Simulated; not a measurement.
# CrCs2F6, r2SCAN: a self-consistent calculation at fixed positions

Program: an electronic-structure code (development build), plane waves with its own PAW datasets. The cell is a slab in vacuum. It was generated, and needn't be a real material.

## Input

Lengths are in Å, energies in eV and positions fractional. Keys for the starting density, mixing and convergence are left out.

```yaml
crystal:
  lattice:
    - [10.385437, 0.0, 0.0]
    - [1.754714, -5.82646, 0.0]
    - [0.0, 0.0, 19.14171132]
  atoms:
    - { symbol: Cr, position: [0.148741, 0.088907, 0.47375316] }
    - { symbol: Cs, position: [0.779532, 0.275014, 0.44405643] }
    - { symbol: Cs, position: [0.510483, 0.915756, 0.51171413] }
    - { symbol: F, position: [0.219972, 0.048625, 0.55594357] }
    - { symbol: F, position: [0.032852, 0.341419, 0.503113] }
    - { symbol: F, position: [0.525355, 0.407868, 0.52921959] }
    - { symbol: F, position: [0.25209, 0.836187, 0.44775351] }
    - { symbol: F, position: [0.258915, 0.236655, 0.44689589] }
    - { symbol: F, position: [0.041038, 0.942091, 0.50272484] }
kpoints:
  mp_grid: { grid: [2, 3, 1], shift: [0.5, 0.5, 0.0] }
magnetization:
  spin_polarized: false
scf:
  occupations: { method: fermi_dirac }
  lower_state_search: "off"
hamiltonian:
  pseudopotentials: { kind: paw }
  xc: r2scan
efield:
  axis: 3
  dipole_correction: true
basis:
  ecutwfc: 500
```

## Result

- Free energy: -19616.3306 eV per cell, -2179.5923 eV per atom (its zero depends on the PAW datasets)
- Energy extrapolated to zero smearing: -19616.1746 eV per cell
- Valence electrons: 74
- k-points at the start of the run: 3
- Spin: not polarised

Electrons near each atom are the smooth valence density's integral over a sphere (radii in Å: Cr 1.40, Cs 1.40, F 0.96). The spheres may overlap, only waves up to 11 Å⁻¹ are summed, and the values aren't ionic charges.

| Atom | Electrons |
|---|---|
| Cr 1 | 16.55 |
| Cs 2 | 6.67 |
| Cs 3 | 6.67 |
| F 4 | 6.74 |
| F 5 | 6.76 |
| F 6 | 6.66 |
| F 7 | 6.80 |
| F 8 | 6.77 |
| F 9 | 6.78 |

Long-wave Fourier components of the smooth valence density, as its integral over the cell times exp(-iG·r), in electrons:

| h k l | d, Å | Re | Im |
|---|---|---|---|
| 0 0 1 | 19.142 | -71.1 | -4.94 |
| 1 0 0 | 9.944 | 8.72 | -25.5 |
| 0 0 2 | 9.571 | 62.8 | 8.90 |
| 1 0 1 | 8.825 | -10.2 | 21.9 |
| 1 0 -1 | 8.825 | -7.07 | 27.2 |
| 1 0 2 | 6.896 | 11.8 | -16.8 |
| 1 0 -2 | 6.896 | 5.15 | -26.8 |
| 0 0 3 | 6.381 | -50.9 | -11.2 |
| 0 1 0 | 5.827 | 21.6 | -19.4 |
| 1 1 0 | 5.811 | 7.81 | -28.3 |
| 0 1 1 | 5.574 | -23.0 | 17.5 |
| 0 1 -1 | 5.574 | -18.5 | 19.5 |
| 1 1 1 | 5.560 | -9.15 | 25.9 |
| 1 1 -1 | 5.560 | -5.62 | 28.4 |

This state isn't known to be the ground state.
